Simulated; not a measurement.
# Cs2Fe4S6, r2SCAN: a self-consistent calculation at fixed positions

Program: an electronic-structure code (development build), plane waves with its own PAW datasets. The cell is strained, with displaced atoms. It was generated, and needn't be a real material.

## Input

Lengths are in Å, energies in eV and positions fractional. Keys for the starting density, mixing and convergence are left out.

```yaml
crystal:
  lattice:
    - [4.66794, 5.719624, -0.043321]
    - [4.596293, -5.66074, 0.0509]
    - [-0.004364, 0.044595, -5.276705]
  atoms:
    - { symbol: Cs, position: [0.673424, 0.340253, 0.741465] }
    - { symbol: Cs, position: [0.348573, 0.674157, 0.241214] }
    - { symbol: Fe, position: [0.846547, 0.866139, 0.00161] }
    - { symbol: Fe, position: [0.145237, 0.154098, 0.490828] }
    - { symbol: Fe, position: [0.136603, 0.127123, 0.018718] }
    - { symbol: Fe, position: [0.850751, 0.852273, 0.497734] }
    - { symbol: S, position: [0.115914, 0.889348, 0.730234] }
    - { symbol: S, position: [0.88627, 0.112535, 0.250679] }
    - { symbol: S, position: [0.635375, 0.837294, 0.758171] }
    - { symbol: S, position: [0.391135, 0.190683, 0.264746] }
    - { symbol: S, position: [0.827496, 0.629812, 0.248098] }
    - { symbol: S, position: [0.160165, 0.367559, 0.741804] }
kpoints:
  mp_grid: { grid: [3, 3, 4], shift: [0.5, 0.0, 0.0] }
magnetization:
  spin_polarized: false
scf:
  occupations: { method: methfessel_paxton, width: 0.2346 }
  lower_state_search: "off"
hamiltonian:
  pseudopotentials: { kind: paw }
  xc: r2scan
basis:
  ecutwfc: 500
```

## Result

- Free energy: -34756.9230 eV per cell, -2896.4102 eV per atom (its zero depends on the PAW datasets)
- Energy extrapolated to zero smearing: -34756.9233 eV per cell
- Valence electrons: 118
- k-points at the start of the run: 19
- Spin: not polarised

Electrons near each atom are the smooth valence density's integral over a sphere (radii in Å: Cs 1.40, Fe 1.40, S 1.32). The spheres may overlap, only waves up to 11 Å⁻¹ are summed, and the values aren't ionic charges.

| Atom | Electrons |
|---|---|
| Cs 1 | 6.70 |
| Cs 2 | 6.69 |
| Fe 3 | 16.47 |
| Fe 4 | 16.44 |
| Fe 5 | 16.12 |
| Fe 6 | 16.44 |
| S 7 | 5.45 |
| S 8 | 5.61 |
| S 9 | 5.67 |
| S 10 | 5.42 |
| S 11 | 5.54 |
| S 12 | 5.51 |

Long-wave Fourier components of the smooth valence density, as the integral over the cell of the density times exp(-iG·r), in electrons:

| h k l | d, Å | Re | Im |
|---|---|---|---|
| 1 0 0 | 7.229 | 34.3 | 2.47 |
| 0 1 0 | 7.140 | 36.0 | -0.14 |
| 1 -1 0 | 5.689 | 58.4 | 2.05 |
| 0 0 1 | 5.276 | -1.01 | -2.91 |
| 1 1 0 | 4.632 | -9.68 | -0.61 |
| 1 0 1 | 4.281 | -3.56 | 0.81 |
| 0 1 -1 | 4.268 | 1.51 | 3.07 |
| 1 0 -1 | 4.243 | 3.32 | 1.56 |
| 0 1 1 | 4.219 | 3.08 | 0.17 |
| 1 -1 1 | 3.901 | 0.69 | -1.90 |
| 1 -1 -1 | 3.837 | -1.23 | 4.15 |
| 2 0 0 | 3.614 | -19.1 | -0.62 |
| 0 2 0 | 3.570 | -17.2 | 1.33 |
| 2 -1 0 | 3.526 | 33.5 | 2.11 |

This state isn't known to be the ground state. Spin polarisation was switched off, and a magnetic state may lie much lower.
